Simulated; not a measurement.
# Sr2F2Hg2P2, a composed functional: a self-consistent calculation at fixed positions

Program: an electronic-structure code (development build), plane waves with its own PAW datasets. The cell is a known structure type with other elements put in, then strained and with its atoms displaced. It was generated, and needn't be a real material.

## Input

Lengths are in Å, energies in eV and positions fractional. Keys for the starting density, mixing and convergence are left out.

```yaml
crystal:
  lattice:
    - [4.158982, -0.074732, 0.039701]
    - [-0.074732, 4.261588, -0.088219]
    - [0.088741, -0.197189, 9.794198]
  atoms:
    - { symbol: Sr, position: [0.223482, 0.267222, 0.33988] }
    - { symbol: Sr, position: [0.740161, 0.746014, 0.660988] }
    - { symbol: F, position: [0.271263, 0.770384, 0.499089] }
    - { symbol: F, position: [0.736401, 0.279654, 0.504597] }
    - { symbol: Hg, position: [0.2332, 0.72055, 0.012421] }
    - { symbol: Hg, position: [0.784544, 0.26419, 0.994285] }
    - { symbol: P, position: [0.710479, 0.756337, 0.168154] }
    - { symbol: P, position: [0.247097, 0.247237, 0.843726] }
kpoints:
  mp_grid: { grid: [4, 4, 2], shift: [0.5, 0.5, 0.5] }
magnetization:
  spin_polarized: false
scf:
  occupations: { method: methfessel_paxton, width: 0.132 }
  lower_state_search: "off"
hamiltonian:
  pseudopotentials: { kind: paw }
  xc: { exchange: slater, correlation: lyp }
basis:
  ecutwfc: 420
```

## Result

- Free energy: -36628.7496 eV per cell, -4578.5937 eV per atom (its zero depends on the PAW datasets)
- Energy extrapolated to zero smearing: -36628.7496 eV per cell
- Valence electrons: 84
- k-points at the start of the run: 16
- Spin: not polarised

Electrons near each atom are the smooth valence density's integral over a sphere (radii in Å: Sr 1.40, F 0.96, Hg 1.40, P 1.39). The spheres may overlap, only waves up to 11 Å⁻¹ are summed, and the values aren't ionic charges.

| Atom | Electrons |
|---|---|
| Sr 1 | 7.94 |
| Sr 2 | 7.95 |
| F 3 | 6.63 |
| F 4 | 6.63 |
| Hg 5 | 18.79 |
| Hg 6 | 18.79 |
| P 7 | 4.42 |
| P 8 | 4.50 |

Long-wave Fourier components of the smooth valence density, as its integral over the cell times exp(-iG·r), in electrons:

| h k l | d, Å | Re | Im |
|---|---|---|---|
| 0 0 1 | 9.787 | 19.3 | -0.80 |
| 0 0 2 | 4.893 | 36.4 | -1.41 |
| 0 1 0 | 4.257 | -5.26 | -0.11 |
| 1 0 0 | 4.157 | 3.51 | -0.26 |
| 0 1 -1 | 3.963 | 0.23 | -0.96 |
| 1 0 1 | 3.850 | -1.70 | -0.99 |
| 0 1 1 | 3.847 | -6.56 | 0.04 |
| 1 0 -1 | 3.802 | 12.5 | 0.03 |
| 0 1 -2 | 3.278 | -19.2 | -0.52 |
| 0 0 3 | 3.262 | 20.5 | -0.86 |
| 1 0 2 | 3.196 | 12.7 | 1.06 |
| 0 1 2 | 3.150 | 11.1 | -0.58 |
| 1 0 -2 | 3.141 | -6.62 | -1.81 |
| 1 -1 0 | 3.027 | -23.1 | 3.12 |

This state isn't known to be the ground state.
